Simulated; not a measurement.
# Ga2, r2SCAN: a self-consistent calculation at fixed positions

Program: an electronic-structure code (development build), plane waves with its own PAW datasets. The system is an isolated atom, molecule or cluster in a periodic box.

## Input

Lengths are in Å, energies in eV and positions fractional. Keys for the starting density, mixing and convergence are left out.

```yaml
crystal:
  lattice:
    - [9.20993, 0.0, 0.0]
    - [0.0, 12.230881, 0.0]
    - [0.0, 0.0, 10.623058]
  atoms:
    - { symbol: Ga, position: [0.944509, 0.018267, 0.54028] }
    - { symbol: Ga, position: [0.041358, 0.844209, 0.605886] }
kpoints:
  mp_grid: { grid: [1, 1, 1], shift: [0.0, 0.0, 0.0] }
magnetization:
  spin_polarized: false
scf:
  occupations: { method: fermi_dirac, width: 0.1377 }
  lower_state_search: "off"
hamiltonian:
  pseudopotentials: { kind: paw }
  xc: r2scan
basis:
  ecutwfc: 500
```

## Result

- Free energy: -7576.0249 eV per cell, -3788.0125 eV per atom (its zero depends on the PAW datasets)
- Energy extrapolated to zero smearing: -7575.7682 eV per cell
- Valence electrons: 26
- k-points at the start of the run: 1
- Spin: not polarised

Electrons near each atom are the smooth valence density's integral over a sphere (radii in Å: Ga 1.40). The spheres may overlap, only waves up to 11 Å⁻¹ are summed, and the values aren't ionic charges.

| Atom | Electrons |
|---|---|
| Ga 1 | 11.66 |
| Ga 2 | 11.66 |

Long-wave Fourier components of the smooth valence density, as its integral over the cell times exp(-iG·r), in electrons:

| h k l | d, Å | Re | Im |
|---|---|---|---|
| 0 1 0 | 12.231 | 19.6 | 9.03 |
| 0 0 1 | 10.623 | -21.9 | 10.8 |
| 1 0 0 | 9.210 | 23.5 | 1.05 |
| 0 1 1 | 8.020 | -22.9 | 0.62 |
| 0 1 -1 | 8.020 | -11.2 | -13.8 |
| 1 1 0 | 7.357 | 20.7 | 10.7 |
| 1 -1 0 | 7.357 | 14.7 | -6.00 |
| 1 0 1 | 6.959 | -19.0 | 8.37 |
| 1 0 -1 | 6.959 | -20.7 | -11.4 |
| 0 2 0 | 6.115 | 6.97 | 8.17 |
| 1 1 1 | 6.048 | -23.1 | -0.40 |
| 1 1 -1 | 6.048 | -12.4 | -16.8 |
| 1 -1 1 | 6.048 | -7.58 | 8.58 |
| 1 -1 -1 | 6.048 | -18.5 | -1.32 |

This state isn't known to be the ground state.
